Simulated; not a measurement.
# Pt2Se2, a composed functional: a self-consistent calculation at fixed positions

Program: an electronic-structure code (development build), plane waves with its own PAW datasets. The cell is a known structure type with other elements put in, at an estimated volume. It was generated, and needn't be a real material.

## Input

Lengths are in Å, energies in eV and positions fractional. Keys for the starting density, mixing and convergence are left out.

```yaml
crystal:
  lattice:
    - [3.997703, 0.0, 0.0]
    - [-1.998852, 3.462113, 0.0]
    - [0.0, 0.0, 6.526483]
  atoms:
    - { symbol: Pt, position: [0.33333, 0.66667, 0.0] }
    - { symbol: Pt, position: [0.66666, 0.33333, 0.5] }
    - { symbol: Se, position: [0.33333, 0.66667, 0.385] }
    - { symbol: Se, position: [0.66666, 0.33333, 0.885] }
kpoints:
  mp_grid: { grid: [5, 5, 3], shift: [0.0, 0.0, 0.0] }
magnetization:
  spin_polarized: false
scf:
  occupations: { method: fermi_dirac, width: 0.0202 }
  lower_state_search: "off"
hamiltonian:
  pseudopotentials: { kind: paw }
  xc:
    exchange: { pbe: { weight: 1.0, kappa: 0.624, mu: 0.2676 } }
    correlation: lda
basis:
  ecutwfc: 420
```

## Result

- Free energy: -36408.9523 eV per cell, -9102.2381 eV per atom (its zero depends on the PAW datasets)
- Energy extrapolated to zero smearing: -36408.9483 eV per cell
- Valence electrons: 68
- k-points at the start of the run: 10
- Spin: not polarised

Electrons near each atom are the smooth valence density's integral over a sphere (radii in Å: Pt 1.40, Se 1.40). The spheres may overlap, only waves up to 11 Å⁻¹ are summed, and the values aren't ionic charges.

| Atom | Electrons |
|---|---|
| Pt 1 | 17.09 |
| Pt 2 | 17.09 |
| Se 3 | 15.27 |
| Se 4 | 15.27 |

Long-wave Fourier components of the smooth valence density, as its integral over the cell times exp(-iG·r), in electrons:

| h k l | d, Å | Re | Im |
|---|---|---|---|
| 1 0 0 | 3.462 | -24.0 | 0.00 |
| 1 -1 0 | 3.462 | -24.0 | 0.00 |
| 0 1 0 | 3.462 | -24.0 | 0.00 |
| 0 0 2 | 3.263 | 26.2 | 22.6 |
| 1 0 1 | 3.058 | -12.6 | -4.92 |
| 1 0 -1 | 3.058 | 12.6 | -4.92 |
| 1 -1 1 | 3.058 | 12.6 | 4.92 |
| 1 -1 -1 | 3.058 | -12.6 | 4.92 |
| 0 1 1 | 3.058 | 12.6 | 4.92 |
| 0 1 -1 | 3.058 | -12.6 | 4.92 |
| 0 1 2 | 2.375 | -9.51 | -9.08 |
| 0 1 -2 | 2.375 | -9.51 | 9.08 |
| 1 0 2 | 2.375 | -9.51 | -9.08 |
| 1 0 -2 | 2.375 | -9.51 | 9.08 |

This state isn't known to be the ground state.
